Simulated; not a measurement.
# Cd2Pd5AuO8, a composed functional: a self-consistent calculation at fixed positions

Program: an electronic-structure code (development build), plane waves with its own PAW datasets. The cell is a crystal's, with a point defect. It was generated, and needn't be a real material.

## Input

Lengths are in Å, energies in eV and positions fractional. Keys for the starting density, mixing and convergence are left out.

```yaml
crystal:
  lattice:
    - [5.675022, 0.000135, 0.008134]
    - [0.000135, 5.820884, 0.082837]
    - [0.008134, 0.082837, 5.675763]
  atoms:
    - { symbol: Cd, position: [0.990932, 0.015364, 0.981192] }
    - { symbol: Cd, position: [0.487995, 0.48784, 0.498608] }
    - { symbol: Pd, position: [0.254692, 0.988394, 0.519719] }
    - { symbol: Pd, position: [0.5028, 0.766805, 0.004304] }
    - { symbol: Au, position: [0.747484, 0.976983, 0.483647] }
    - { symbol: Pd, position: [0.480311, 0.253153, 0.992671] }
    - { symbol: Pd, position: [0.999786, 0.518483, 0.755402] }
    - { symbol: Pd, position: [0.001352, 0.494996, 0.258378] }
    - { symbol: O, position: [0.229022, 0.243687, 0.236809] }
    - { symbol: O, position: [0.266422, 0.750749, 0.738291] }
    - { symbol: O, position: [0.746305, 0.72725, 0.263106] }
    - { symbol: O, position: [0.76775, 0.241376, 0.759558] }
    - { symbol: O, position: [0.755879, 0.76063, 0.767619] }
    - { symbol: O, position: [0.74747, 0.238941, 0.251045] }
    - { symbol: O, position: [0.224766, 0.274556, 0.738898] }
    - { symbol: O, position: [0.244793, 0.746806, 0.243099] }
kpoints:
  mp_grid: { grid: [3, 3, 3], shift: [0.0, 0.0, 0.5] }
magnetization:
  spin_polarized: false
scf:
  occupations: { method: gaussian, width: 0.1208 }
  lower_state_search: "off"
hamiltonian:
  pseudopotentials: { kind: paw }
  xc: { exchange: { b88: 0.54, slater: 0.46 }, correlation: pbe }
basis:
  ecutwfc: 420
```

## Result

- Free energy: -68307.8746 eV per cell, -4269.2422 eV per atom (its zero depends on the PAW datasets)
- Energy extrapolated to zero smearing: -68307.8599 eV per cell
- Valence electrons: 197
- k-points at the start of the run: 14
- Spin: not polarised

Electrons near each atom are the smooth valence density's integral over a sphere (radii in Å: Cd 1.40, Pd 1.40, Au 1.40, O 0.95). The spheres may overlap, only waves up to 11 Å⁻¹ are summed, and the values aren't ionic charges.

| Atom | Electrons |
|---|---|
| Cd 1 | 18.69 |
| Cd 2 | 18.60 |
| Pd 3 | 17.70 |
| Pd 4 | 17.72 |
| Au 5 | 18.28 |
| Pd 6 | 17.54 |
| Pd 7 | 17.78 |
| Pd 8 | 17.72 |
| O 9 | 5.64 |
| O 10 | 5.72 |
| O 11 | 5.70 |
| O 12 | 5.57 |
| O 13 | 5.70 |
| O 14 | 5.62 |
| O 15 | 5.66 |
| O 16 | 5.60 |

Long-wave Fourier components of the smooth valence density, as its integral over the cell times exp(-iG·r), in electrons:

| h k l | d, Å | Re | Im |
|---|---|---|---|
| 0 1 0 | 5.819 | 1.40 | 1.69 |
| 1 0 0 | 5.675 | 1.23 | -1.40 |
| 0 0 1 | 5.674 | -0.46 | 2.46 |
| 0 1 1 | 4.122 | 4.20 | -1.31 |
| 1 -1 0 | 4.063 | 4.49 | 4.80 |
| 1 1 0 | 4.063 | -1.16 | 1.90 |
| 1 0 1 | 4.018 | 6.98 | 2.84 |
| 1 0 -1 | 4.007 | 1.08 | -1.35 |
| 0 1 -1 | 4.005 | 5.87 | -6.07 |
| 1 1 1 | 3.338 | -1.47 | -0.83 |
| 1 -1 -1 | 3.332 | -2.25 | 0.74 |
| 1 -1 1 | 3.275 | 3.06 | 3.37 |
| 1 1 -1 | 3.269 | -0.79 | -4.26 |
| 0 2 0 | 2.909 | 14.4 | 4.35 |

This state isn't known to be the ground state.
